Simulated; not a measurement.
# Ga4Mn12N4, RPBE +U: a self-consistent calculation at fixed positions

Program: an electronic-structure code (development build), plane waves with its own PAW datasets. The cell is strained, with displaced atoms. It was generated, and needn't be a real material.

## Input

Lengths are in Å, energies in eV and positions fractional. Keys for the starting density, mixing and convergence are left out.

```yaml
crystal:
  lattice:
    - [7.962984, 3.991252, 0.003538]
    - [0.007677, 7.967149, 0.000458]
    - [0.001654, 0.000229, 3.987111]
  atoms:
    - { symbol: Ga, position: [0.98157, 0.003044, 0.990906], spin: 0.0 }
    - { symbol: Ga, position: [0.985185, 0.515448, 0.994054], spin: 0.0 }
    - { symbol: Ga, position: [0.507603, 0.244233, 0.978159], spin: 0.0 }
    - { symbol: Ga, position: [0.499729, 0.742303, 0.980401], spin: 0.0 }
    - { symbol: Mn, position: [0.982954, 0.273986, 0.514513], spin: 4.5 }
    - { symbol: Mn, position: [0.987082, 0.740238, 0.460432], spin: 4.5 }
    - { symbol: Mn, position: [0.506017, 0.997903, 0.454507], spin: 4.5 }
    - { symbol: Mn, position: [0.492124, 0.506073, 0.527552], spin: 4.5 }
    - { symbol: Mn, position: [0.236769, 0.388092, 0.475863], spin: 4.5 }
    - { symbol: Mn, position: [0.246854, 0.894421, 0.478958], spin: 4.5 }
    - { symbol: Mn, position: [0.737984, 0.162943, 0.459631], spin: 4.5 }
    - { symbol: Mn, position: [0.737237, 0.620415, 0.510689], spin: 4.5 }
    - { symbol: Mn, position: [0.241129, 0.130974, 0.98669], spin: 4.5 }
    - { symbol: Mn, position: [0.267141, 0.619768, 0.960572], spin: 4.5 }
    - { symbol: Mn, position: [0.750475, 0.386059, 0.047003], spin: 4.5 }
    - { symbol: Mn, position: [0.738322, 0.878934, 0.035595], spin: 4.5 }
    - { symbol: "N", position: [0.230032, 0.135937, 0.468608], spin: 0.0 }
    - { symbol: "N", position: [0.2587, 0.622366, 0.499434], spin: 0.0 }
    - { symbol: "N", position: [0.745804, 0.379114, 0.48376], spin: 0.0 }
    - { symbol: "N", position: [0.74213, 0.860071, 0.543304], spin: 0.0 }
kpoints:
  mp_grid: { grid: [3, 3, 5], shift: [0.5, 0.5, 0.5] }
magnetization:
  spin_polarized: true
scf:
  occupations: { method: fermi_dirac }
hamiltonian:
  pseudopotentials: { kind: paw }
  xc: rpbe
  hubbard:
    projectors: all-electron-ortho-atomic
    sites: [{ species: Mn, l: d, u_eff: 1.13 }]
basis:
  ecutwfc: 420
```

## Result

- Free energy: -63532.2196 eV per cell, -3176.6110 eV per atom (its zero depends on the PAW datasets)
- Energy extrapolated to zero smearing: -63532.0331 eV per cell
- Valence electrons: 252
- k-points at the start of the run: 23
- Spin: collinear

Electrons near each atom are the smooth valence density's integral over a sphere (radii in Å: Ga 1.40, Mn 1.40, N 1.02). The spheres may overlap, only waves up to 11 Å⁻¹ are summed, and the values aren't ionic charges. The spin moments are the program's own, from other spheres that don't overlap.

| Atom | Electrons | Spin moment, μB |
|---|---|---|
| Ga 1 | 12.01 | -0.03 |
| Ga 2 | 12.16 | -0.05 |
| Ga 3 | 12.10 | 0.04 |
| Ga 4 | 12.15 | 0.03 |
| Mn 5 | 14.91 | 2.80 |
| Mn 6 | 14.57 | 2.98 |
| Mn 7 | 14.64 | -2.96 |
| Mn 8 | 15.00 | -2.67 |
| Mn 9 | 14.64 | -3.04 |
| Mn 10 | 14.69 | -2.93 |
| Mn 11 | 14.99 | -2.58 |
| Mn 12 | 15.06 | -2.70 |
| Mn 13 | 14.64 | 3.02 |
| Mn 14 | 14.82 | 2.79 |
| Mn 15 | 15.13 | 2.46 |
| Mn 16 | 14.78 | 2.84 |
| N 17 | 5.13 | 0.00 |
| N 18 | 5.15 | 0.00 |
| N 19 | 5.44 | 0.00 |
| N 20 | 5.09 | -0.01 |

Long-wave Fourier components of the smooth valence density, as the integral over the cell of the density times exp(-iG·r), in electrons:

| h k l | d, Å | Re | Im |
|---|---|---|---|
| 1 0 0 | 7.959 | -2.72 | 5.71 |
| 1 1 0 | 7.130 | -0.78 | -5.03 |
| 0 1 0 | 7.119 | -7.38 | -1.11 |
| 2 1 0 | 4.420 | -3.40 | -1.60 |
| 1 -1 0 | 4.412 | -2.54 | 1.06 |
| 0 0 1 | 3.987 | -21.6 | -7.49 |
| 1 2 0 | 3.984 | -23.0 | -3.91 |
| 2 0 0 | 3.980 | -22.1 | 0.36 |
| 1 0 1 | 3.566 | 6.48 | -1.97 |
| 2 2 0 | 3.565 | 0.93 | -1.94 |
| 1 0 -1 | 3.564 | -8.21 | 2.85 |
| 0 2 0 | 3.559 | 1.64 | -1.84 |
| 1 1 1 | 3.481 | 3.22 | 6.97 |
| 1 1 -1 | 3.479 | -1.96 | -0.68 |

This state isn't known to be the ground state.
